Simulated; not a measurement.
# Cl6HfTe4Br, r2SCAN: a self-consistent calculation at fixed positions

Program: an electronic-structure code (development build), plane waves with its own PAW datasets. The cell is a crystal's, with a point defect. It was generated, and needn't be a real material.

## Input

Lengths are in Å, energies in eV and positions fractional. Keys for the starting density, mixing and convergence are left out.

```yaml
crystal:
  lattice:
    - [7.004534, -0.090527, -0.022949]
    - [0.556643, 7.210164, -0.039144]
    - [1.958798, 2.067836, 7.688302]
  atoms:
    - { symbol: Cl, position: [0.116752, 0.638212, 0.120976] }
    - { symbol: Cl, position: [0.909741, 0.335805, 0.879258] }
    - { symbol: Hf, position: [0.017903, 0.021891, 0.011848] }
    - { symbol: Cl, position: [0.232885, 0.025356, 0.691676] }
    - { symbol: Cl, position: [0.776033, 0.988786, 0.307512] }
    - { symbol: Cl, position: [0.254565, 0.120728, 0.0793] }
    - { symbol: Cl, position: [0.713807, 0.875914, 0.903238] }
    - { symbol: Te, position: [0.493157, 0.440611, 0.295434] }
    - { symbol: Te, position: [0.516203, 0.589944, 0.695994] }
    - { symbol: Te, position: [0.294146, 0.686453, 0.47332] }
    - { symbol: Te, position: [0.717192, 0.329263, 0.542548] }
    - { symbol: Br, position: [0.854794, 0.83992, 0.605284] }
kpoints:
  mp_grid: { grid: [3, 3, 3], shift: [0.5, 0.0, 0.0] }
magnetization:
  spin_polarized: false
scf:
  occupations: { method: fermi_dirac }
  lower_state_search: "off"
hamiltonian:
  pseudopotentials: { kind: paw }
  xc: r2scan
total_charge: 1
basis:
  ecutwfc: 500
```

## Result

- Free energy: -53019.8136 eV per cell, -4418.3178 eV per atom (its zero depends on the PAW datasets)
- Energy extrapolated to zero smearing: -53019.7443 eV per cell
- Valence electrons: 138
- k-points at the start of the run: 14
- Spin: not polarised

Electrons near each atom are the smooth valence density's integral over a sphere (radii in Å: Cl 1.28, Hf 1.40, Te 1.40, Br 1.40). The spheres may overlap, only waves up to 11 Å⁻¹ are summed, and the values aren't ionic charges.

| Atom | Electrons |
|---|---|
| Cl 1 | 6.14 |
| Cl 2 | 6.23 |
| Hf 3 | 23.98 |
| Cl 4 | 6.15 |
| Cl 5 | 6.17 |
| Cl 6 | 6.45 |
| Cl 7 | 6.08 |
| Te 8 | 13.92 |
| Te 9 | 13.99 |
| Te 10 | 13.99 |
| Te 11 | 13.94 |
| Br 12 | 5.91 |

Long-wave Fourier components of the smooth valence density, as its integral over the cell times exp(-iG·r), in electrons:

| h k l | d, Å | Re | Im |
|---|---|---|---|
| 0 0 1 | 7.705 | -2.43 | 3.68 |
| 0 1 0 | 6.974 | 3.03 | 3.64 |
| 1 0 0 | 6.813 | 2.08 | 1.82 |
| 0 1 1 | 5.995 | 31.3 | -7.26 |
| 1 0 1 | 5.788 | 29.1 | -7.17 |
| 1 1 1 | 4.956 | 9.03 | -11.5 |
| 1 1 0 | 4.880 | 57.1 | -6.66 |
| 1 -1 0 | 4.867 | 28.9 | 3.55 |
| 1 0 -1 | 4.617 | 45.8 | -6.20 |
| 0 1 -1 | 4.613 | 39.2 | -9.29 |
| 1 -1 -1 | 4.152 | 27.3 | 1.75 |
| 1 -1 1 | 4.079 | 22.6 | 1.40 |
| 0 0 2 | 3.853 | 20.3 | -9.46 |
| 0 1 2 | 3.813 | 24.3 | -4.67 |

This state isn't known to be the ground state.
